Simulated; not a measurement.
# Al2Sb2Te4, PBE: a self-consistent calculation at fixed positions

Program: an electronic-structure code (development build), plane waves with its own PAW datasets. The cell is a known structure type with other elements put in, at an estimated volume. It was generated, and needn't be a real material.

## Input

Lengths are in Å, energies in eV and positions fractional. Keys for the starting density, mixing and convergence are left out.

```yaml
crystal:
  lattice:
    - [-4.150419, 4.150419, 3.622274]
    - [4.150419, -4.150419, 3.622274]
    - [4.150419, 4.150419, -3.622274]
  atoms:
    - { symbol: Al, position: [0.25, 0.25, 0.0] }
    - { symbol: Al, position: [0.75, 0.75, 0.0] }
    - { symbol: Sb, position: [0.75, 0.25, 0.5] }
    - { symbol: Sb, position: [0.25, 0.75, 0.5] }
    - { symbol: Te, position: [0.68, 0.18, 0.86] }
    - { symbol: Te, position: [0.18, 0.32, 0.5] }
    - { symbol: Te, position: [0.32, 0.82, 0.14] }
    - { symbol: Te, position: [0.82, 0.68, 0.5] }
kpoints:
  mp_grid: { grid: [4, 4, 3], shift: [0.0, 0.0, 0.0] }
magnetization:
  spin_polarized: false
scf:
  occupations: { method: fermi_dirac, width: 0.0194 }
  lower_state_search: "off"
hamiltonian:
  pseudopotentials: { kind: paw }
  xc: pbe
basis:
  ecutwfc: 420
```

## Result

- Free energy: -41961.0684 eV per cell, -5245.1335 eV per atom (its zero depends on the PAW datasets)
- Energy extrapolated to zero smearing: -41961.0650 eV per cell
- Valence electrons: 100
- k-points at the start of the run: 17
- Spin: not polarised

Electrons near each atom are the smooth valence density's integral over a sphere (radii in Å: Al 1.40, Sb 1.40, Te 1.40). The spheres may overlap, only waves up to 11 Å⁻¹ are summed, and the values aren't ionic charges.

| Atom | Electrons |
|---|---|
| Al 1 | 1.56 |
| Al 2 | 1.56 |
| Sb 3 | 13.13 |
| Sb 4 | 13.13 |
| Te 5 | 14.10 |
| Te 6 | 14.10 |
| Te 7 | 14.10 |
| Te 8 | 14.10 |

Long-wave Fourier components of the smooth valence density, as its integral over the cell times exp(-iG·r), in electrons:

| h k l | d, Å | Re | Im |
|---|---|---|---|
| 0 0 1 | 5.870 | -31.4 | 0.00 |
| 1 -1 0 | 5.870 | -31.4 | 0.00 |
| 1 -1 1 | 4.150 | -5.82 | 0.00 |
| 1 -1 -1 | 4.150 | -5.82 | 0.00 |
| 1 1 -1 | 3.622 | 21.5 | 0.00 |
| 0 1 1 | 3.304 | 28.4 | 0.00 |
| 0 1 -2 | 3.304 | -28.4 | 0.00 |
| 1 0 1 | 3.304 | -28.4 | 0.00 |
| 1 0 -2 | 3.304 | 28.4 | 0.00 |
| 1 -2 0 | 3.304 | -28.4 | 0.00 |
| 1 -2 1 | 3.304 | 28.4 | 0.00 |
| 2 -1 0 | 3.304 | 28.4 | 0.00 |
| 2 -1 -1 | 3.304 | -28.4 | 0.00 |
| 0 2 -1 | 3.083 | 10.1 | 0.00 |

This state isn't known to be the ground state.
